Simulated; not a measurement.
# N2Ca4, PBE: a self-consistent calculation at fixed positions

Program: an electronic-structure code (development build), plane waves with its own PAW datasets. The cell is strained, with displaced atoms. It was generated, and needn't be a real material.

## Input

Lengths are in Å, energies in eV and positions fractional. Keys for the starting density, mixing and convergence are left out.

```yaml
crystal:
  lattice:
    - [5.314635, 3.051977, 0.077233]
    - [-1.846213, 3.181306, 0.022252]
    - [-1.762161, 1.152624, 6.084845]
  atoms:
    - { symbol: "N", position: [0.939458, 0.975831, 0.985826] }
    - { symbol: "N", position: [0.469258, 0.486435, 0.975392] }
    - { symbol: Ca, position: [0.111643, 0.599105, 0.766794] }
    - { symbol: Ca, position: [0.644161, 0.112008, 0.746358] }
    - { symbol: Ca, position: [0.399097, 0.863705, 0.226921] }
    - { symbol: Ca, position: [0.830053, 0.438375, 0.189949] }
kpoints:
  mp_grid: { grid: [3, 5, 3], shift: [0.0, 0.5, 0.0] }
magnetization:
  spin_polarized: false
scf:
  occupations: { method: fermi_dirac }
  lower_state_search: "off"
hamiltonian:
  pseudopotentials: { kind: paw }
  xc: pbe
basis:
  ecutwfc: 420
```

## Result

- Free energy: -8038.6832 eV per cell, -1339.7805 eV per atom (its zero depends on the PAW datasets)
- Energy extrapolated to zero smearing: -8038.6403 eV per cell
- Valence electrons: 50
- k-points at the start of the run: 23
- Spin: not polarised

Electrons near each atom are the smooth valence density's integral over a sphere (radii in Å: N 1.02, Ca 1.40). The spheres may overlap, only waves up to 11 Å⁻¹ are summed, and the values aren't ionic charges.

| Atom | Electrons |
|---|---|
| N 1 | 4.73 |
| N 2 | 4.68 |
| Ca 3 | 8.52 |
| Ca 4 | 8.66 |
| Ca 5 | 8.49 |
| Ca 6 | 8.70 |

Long-wave Fourier components of the smooth valence density, as the integral over the cell of the density times exp(-iG·r), in electrons:

| h k l | d, Å | Re | Im |
|---|---|---|---|
| 0 0 1 | 6.085 | 14.6 | 1.81 |
| 1 0 0 | 6.067 | -1.72 | 4.48 |
| 1 0 -1 | 4.637 | 0.34 | -1.39 |
| 1 0 1 | 4.022 | 1.47 | 4.83 |
| 0 1 1 | 3.533 | 0.70 | 1.41 |
| 0 1 0 | 3.509 | -2.07 | 2.22 |
| 1 -1 -1 | 3.113 | 8.16 | 0.87 |
| 1 1 0 | 3.089 | 4.39 | 2.81 |
| 0 0 2 | 3.042 | -13.8 | -2.84 |
| 2 0 0 | 3.034 | 4.21 | 3.00 |
| 1 1 1 | 2.997 | -16.2 | 1.01 |
| 1 -1 0 | 2.988 | -14.0 | 0.43 |
| 1 0 -2 | 2.888 | -1.76 | -0.66 |
| 2 0 -1 | 2.883 | -14.9 | 4.19 |

This state isn't known to be the ground state.
